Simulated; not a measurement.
# Ge4N4F2, r2SCANh: a self-consistent calculation at fixed positions

Program: an electronic-structure code (development build), plane waves with its own PAW datasets. The cell is a known structure type with other elements put in, at an estimated volume. It was generated, and needn't be a real material.

## Input

Lengths are in Å, energies in eV and positions fractional. Keys for the starting density, mixing and convergence are left out.

```yaml
crystal:
  lattice:
    - [4.83001, 2.981885, 0.0]
    - [4.83001, -2.981885, 0.0]
    - [0.0, 0.0, -5.292949]
  atoms:
    - { symbol: Ge, position: [0.321, 0.027, 0.659] }
    - { symbol: Ge, position: [0.679, 0.973, 0.159] }
    - { symbol: Ge, position: [0.973, 0.679, 0.659] }
    - { symbol: Ge, position: [0.027, 0.321, 0.159] }
    - { symbol: "N", position: [0.342, 0.066, 0.319] }
    - { symbol: "N", position: [0.658, 0.934, 0.819] }
    - { symbol: "N", position: [0.934, 0.658, 0.319] }
    - { symbol: "N", position: [0.066, 0.342, 0.819] }
    - { symbol: F, position: [0.259, 0.741, 0.77] }
    - { symbol: F, position: [0.741, 0.259, 0.27] }
kpoints:
  mp_grid: { grid: [2, 2, 2], shift: [0, 0, 0] }
magnetization:
  spin_polarized: false
scf:
  occupations: { method: fermi_dirac, width: 0.0259 }
hamiltonian:
  pseudopotentials: { kind: paw }
  xc: r2scanh
basis:
  ecutwfc: 500
```

## Result

The hybrid ran on the mesh above. Its free energy and density were then corrected to a 4×4×4 mesh, by adding the change that an r2SCAN run showed between the two meshes.

- Free energy: -20364.6377 eV per cell, -2036.4638 eV per atom (its zero depends on the PAW datasets)
- Valence electrons: 90
- k-points at the start of the run: 6
- Spin: not polarised

Electrons near each atom are the smooth valence density's integral over a sphere (radii in Å: Ge 1.40, N 1.02, F 0.96). The spheres may overlap, only waves up to 11 Å⁻¹ are summed, and the values aren't ionic charges.

| Atom | Electrons |
|---|---|
| Ge 1 | 13.78 |
| Ge 2 | 13.78 |
| Ge 3 | 13.78 |
| Ge 4 | 13.78 |
| N 5 | 5.03 |
| N 6 | 5.03 |
| N 7 | 5.03 |
| N 8 | 5.03 |
| F 9 | 6.78 |
| F 10 | 6.78 |

Long-wave Fourier components of the smooth valence density, as its integral over the cell times exp(-iG·r), in electrons:

| h k l | d, Å | Re | Im |
|---|---|---|---|
| 0 1 0 | 5.075 | 15.6 | 0.00 |
| 1 0 0 | 5.075 | 15.6 | 0.00 |
| 1 1 0 | 4.830 | -28.8 | 0.00 |
| 0 1 1 | 3.663 | -21.3 | -8.24 |
| 0 1 -1 | 3.663 | 21.3 | -8.24 |
| 1 0 1 | 3.663 | 21.3 | 8.24 |
| 1 0 -1 | 3.663 | -21.3 | 8.24 |
| 1 -1 0 | 2.982 | -23.4 | 0.00 |
| 1 2 0 | 2.833 | -29.2 | 0.00 |
| 2 1 0 | 2.833 | -29.2 | 0.00 |
| 0 0 2 | 2.647 | -32.8 | -20.1 |
| 1 -1 1 | 2.598 | 16.3 | 23.6 |
| 1 -1 -1 | 2.598 | -16.3 | 23.6 |
| 0 2 0 | 2.537 | -2.81 | 0.00 |

This state isn't known to be the ground state.
